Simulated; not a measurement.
# Ti2CAsSm2, PBE: a self-consistent calculation at fixed positions

Program: an electronic-structure code (development build), plane waves with its own PAW datasets. The cell is a crystal's, with a point defect. It was generated, and needn't be a real material.

## Input

Lengths are in Å, energies in eV and positions fractional. Keys for the starting density, mixing and convergence are left out.

```yaml
crystal:
  lattice:
    - [-0.037601, 4.101241, -0.091507]
    - [4.110731, -0.037601, -0.072521]
    - [2.174371, 2.205704, -7.837073]
  atoms:
    - { symbol: Ti, position: [0.504669, 0.996769, 0.99158] }
    - { symbol: Ti, position: [0.976442, 0.478125, 0.007041] }
    - { symbol: C, position: [0.141573, 0.141769, 0.726205] }
    - { symbol: As, position: [0.853411, 0.852895, 0.263765] }
    - { symbol: Sm, position: [0.32218, 0.310795, 0.360843] }
    - { symbol: Sm, position: [0.656694, 0.667455, 0.641641] }
kpoints:
  mp_grid: { grid: [5, 5, 3], shift: [0.5, 0.5, 0.0] }
magnetization:
  spin_polarized: false
scf:
  occupations: { method: fermi_dirac }
  lower_state_search: "off"
hamiltonian:
  pseudopotentials: { kind: paw }
  xc: pbe
basis:
  ecutwfc: 420
```

## Result

- Free energy: -26587.2248 eV per cell, -4431.2041 eV per atom (its zero depends on the PAW datasets)
- Energy extrapolated to zero smearing: -26586.3957 eV per cell
- Valence electrons: 75
- k-points at the start of the run: 38
- Spin: not polarised

Electrons near each atom are the smooth valence density's integral over a sphere (radii in Å: Ti 1.40, C 1.06, As 1.40, Sm 1.40). The spheres may overlap, only waves up to 11 Å⁻¹ are summed, and the values aren't ionic charges.

| Atom | Electrons |
|---|---|
| Ti 1 | 10.65 |
| Ti 2 | 10.68 |
| C 3 | 3.26 |
| As 4 | 14.22 |
| Sm 5 | 13.75 |
| Sm 6 | 13.65 |

Long-wave Fourier components of the smooth valence density, as its integral over the cell times exp(-iG·r), in electrons:

| h k l | d, Å | Re | Im |
|---|---|---|---|
| 0 0 1 | 7.745 | 2.01 | -10.0 |
| 0 1 1 | 4.007 | 1.65 | -6.39 |
| 1 0 1 | 4.006 | 2.98 | -5.38 |
| 0 1 0 | 3.936 | -0.47 | 5.31 |
| 1 0 0 | 3.918 | -1.93 | 7.80 |
| 0 0 2 | 3.873 | -1.24 | 1.31 |
| 1 0 2 | 3.283 | 7.72 | -5.02 |
| 0 1 2 | 3.273 | 8.01 | -4.25 |
| 0 1 -1 | 3.160 | 6.64 | 3.94 |
| 1 0 -1 | 3.141 | 6.63 | 7.64 |
| 1 -1 0 | 2.930 | 14.9 | 0.21 |
| 1 1 1 | 2.873 | 14.5 | 1.79 |
| 1 -1 1 | 2.746 | -25.5 | -7.06 |
| 1 1 2 | 2.745 | -23.5 | -10.6 |

This state isn't known to be the ground state.
